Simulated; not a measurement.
# Si5AgSe8, r2SCAN: a self-consistent calculation at fixed positions

Program: an electronic-structure code (development build), plane waves with its own PAW datasets. The cell is a known structure type with other elements put in, at an estimated volume. It was generated, and needn't be a real material.

## Input

Lengths are in Å, energies in eV and positions fractional. Keys for the starting density, mixing and convergence are left out.

```yaml
crystal:
  lattice:
    - [5.578822, 0.0, 0.0]
    - [0.0, 5.578822, 0.0]
    - [0.0, 0.0, 11.191828]
  atoms:
    - { symbol: Si, position: [0.0, 0.5, 0.25013] }
    - { symbol: Si, position: [0.5, 0.0, 0.74987] }
    - { symbol: Si, position: [0.0, 0.5, 0.74987] }
    - { symbol: Si, position: [0.5, 0.0, 0.25013] }
    - { symbol: Ag, position: [0.0, 0.0, 0.5] }
    - { symbol: Si, position: [0.5, 0.5, 0.0] }
    - { symbol: Se, position: [0.22834, 0.22834, 0.11225] }
    - { symbol: Se, position: [0.22834, 0.77166, 0.88775] }
    - { symbol: Se, position: [0.77166, 0.77166, 0.11225] }
    - { symbol: Se, position: [0.77166, 0.22834, 0.88775] }
    - { symbol: Se, position: [0.72177, 0.72177, 0.61414] }
    - { symbol: Se, position: [0.72177, 0.27823, 0.38586] }
    - { symbol: Se, position: [0.27823, 0.27823, 0.61414] }
    - { symbol: Se, position: [0.27823, 0.72177, 0.38586] }
kpoints:
  mp_grid: { grid: [3, 3, 2], shift: [0.5, 0.5, 0.5] }
magnetization:
  spin_polarized: false
scf:
  occupations: { method: fermi_dirac }
  lower_state_search: "off"
hamiltonian:
  pseudopotentials: { kind: paw }
  xc: r2scan
basis:
  ecutwfc: 500
```

## Result

- Free energy: -54623.3082 eV per cell, -3901.6649 eV per atom (its zero depends on the PAW datasets)
- Energy extrapolated to zero smearing: -54623.1468 eV per cell
- Valence electrons: 167
- k-points at the start of the run: 3
- Spin: not polarised

Electrons near each atom are the smooth valence density's integral over a sphere (radii in Å: Si 1.40, Ag 1.40, Se 1.40). The spheres may overlap, only waves up to 11 Å⁻¹ are summed, and the values aren't ionic charges.

| Atom | Electrons |
|---|---|
| Si 1 | 3.09 |
| Si 2 | 3.09 |
| Si 3 | 3.09 |
| Si 4 | 3.09 |
| Ag 5 | 18.20 |
| Si 6 | 3.15 |
| Se 7 | 15.02 |
| Se 8 | 15.02 |
| Se 9 | 15.02 |
| Se 10 | 15.02 |
| Se 11 | 15.01 |
| Se 12 | 15.01 |
| Se 13 | 15.01 |
| Se 14 | 15.01 |

Long-wave Fourier components of the smooth valence density, as its integral over the cell times exp(-iG·r), in electrons:

| h k l | d, Å | Re | Im |
|---|---|---|---|
| 0 0 1 | 11.192 | -14.4 | 0.00 |
| 0 0 2 | 5.596 | 25.4 | 0.00 |
| 0 1 0 | 5.579 | 11.7 | 0.00 |
| 1 0 0 | 5.579 | 11.7 | 0.00 |
| 0 1 1 | 4.993 | -5.60 | 0.00 |
| 0 1 -1 | 4.993 | -5.60 | 0.00 |
| 1 0 1 | 4.993 | -5.60 | 0.00 |
| 1 0 -1 | 4.993 | -5.60 | 0.00 |
| 0 1 2 | 3.951 | 13.0 | 0.00 |
| 0 1 -2 | 3.951 | 13.0 | 0.00 |
| 1 0 2 | 3.951 | 13.0 | 0.00 |
| 1 0 -2 | 3.951 | 13.0 | 0.00 |
| 1 1 0 | 3.945 | 12.3 | 0.00 |
| 1 -1 0 | 3.945 | 12.3 | 0.00 |

This state isn't known to be the ground state.
